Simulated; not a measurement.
# Ti2N2Cl2, ωPBEh: a self-consistent calculation at fixed positions

Program: an electronic-structure code (development build), plane waves with its own PAW datasets. The cell is a known structure type with other elements put in, at an estimated volume. It was generated, and needn't be a real material.

## Input

Lengths are in Å, energies in eV and positions fractional. Keys for the starting density, mixing and convergence are left out.

```yaml
crystal:
  lattice:
    - [3.80652769, 0.0, 0.0]
    - [0.0, 3.24625994, 0.0]
    - [0.0, 0.0, 8.07639129]
  atoms:
    - { symbol: Ti, position: [0.0, 0.5, 0.08], spin: 1.0 }
    - { symbol: Ti, position: [0.5, 0.0, 0.92], spin: 1.0 }
    - { symbol: "N", position: [0.0, 0.0, 0.95] }
    - { symbol: "N", position: [0.5, 0.5, 0.05] }
    - { symbol: Cl, position: [0.0, 0.0, 0.33] }
    - { symbol: Cl, position: [0.5, 0.5, 0.67] }
kpoints:
  mp_grid: { grid: [3, 3, 1], shift: [0, 0, 0] }
magnetization:
  spin_polarized: true
scf:
  occupations: { method: fermi_dirac }
hamiltonian:
  pseudopotentials: { kind: paw }
  xc: wpbeh
basis:
  ecutwfc: 420
```

## Result

The hybrid ran on the mesh above. Its free energy and density were then corrected to a 5×6×3 mesh, by adding the change that a PBE run showed between the two meshes.

- Free energy: -7938.9153 eV per cell, -1323.1526 eV per atom (its zero depends on the PAW datasets)
- Valence electrons: 48
- k-points at the start of the run: 4
- Spin: collinear, with every site's spin moment under 0.01 μB

Electrons near each atom are the smooth valence density's integral over a sphere (radii in Å: Ti 1.40, N 1.02, Cl 1.28). The spheres may overlap, only waves up to 11 Å⁻¹ are summed, and the values aren't ionic charges.

| Atom | Electrons |
|---|---|
| Ti 1 | 11.93 |
| Ti 2 | 11.93 |
| N 3 | 5.21 |
| N 4 | 5.21 |
| Cl 5 | 6.19 |
| Cl 6 | 6.19 |

Long-wave Fourier components of the smooth valence density, as its integral over the cell times exp(-iG·r), in electrons:

| h k l | d, Å | Re | Im |
|---|---|---|---|
| 0 0 1 | 8.076 | 22.0 | 0.00 |
| 0 0 2 | 4.038 | 10.8 | 0.00 |
| 1 0 1 | 3.443 | 0.00 | -12.4 |
| 1 0 -1 | 3.443 | 0.00 | 12.4 |
| 0 1 1 | 3.012 | 0.00 | 2.77 |
| 0 1 -1 | 3.012 | 0.00 | -2.77 |
| 1 0 2 | 2.770 | 0.00 | -2.39 |
| 1 0 -2 | 2.770 | 0.00 | 2.39 |
| 0 0 3 | 2.692 | 10.7 | 0.00 |
| 0 1 2 | 2.530 | 0.00 | 18.3 |
| 0 1 -2 | 2.530 | 0.00 | -18.3 |
| 1 1 0 | 2.470 | -1.23 | 0.00 |
| 1 -1 0 | 2.470 | -1.23 | 0.00 |
| 1 1 1 | 2.362 | -6.94 | 0.00 |

This state isn't known to be the ground state. A hybrid can settle in a wrong state on a partly filled d or f shell, so these values are doubtful.
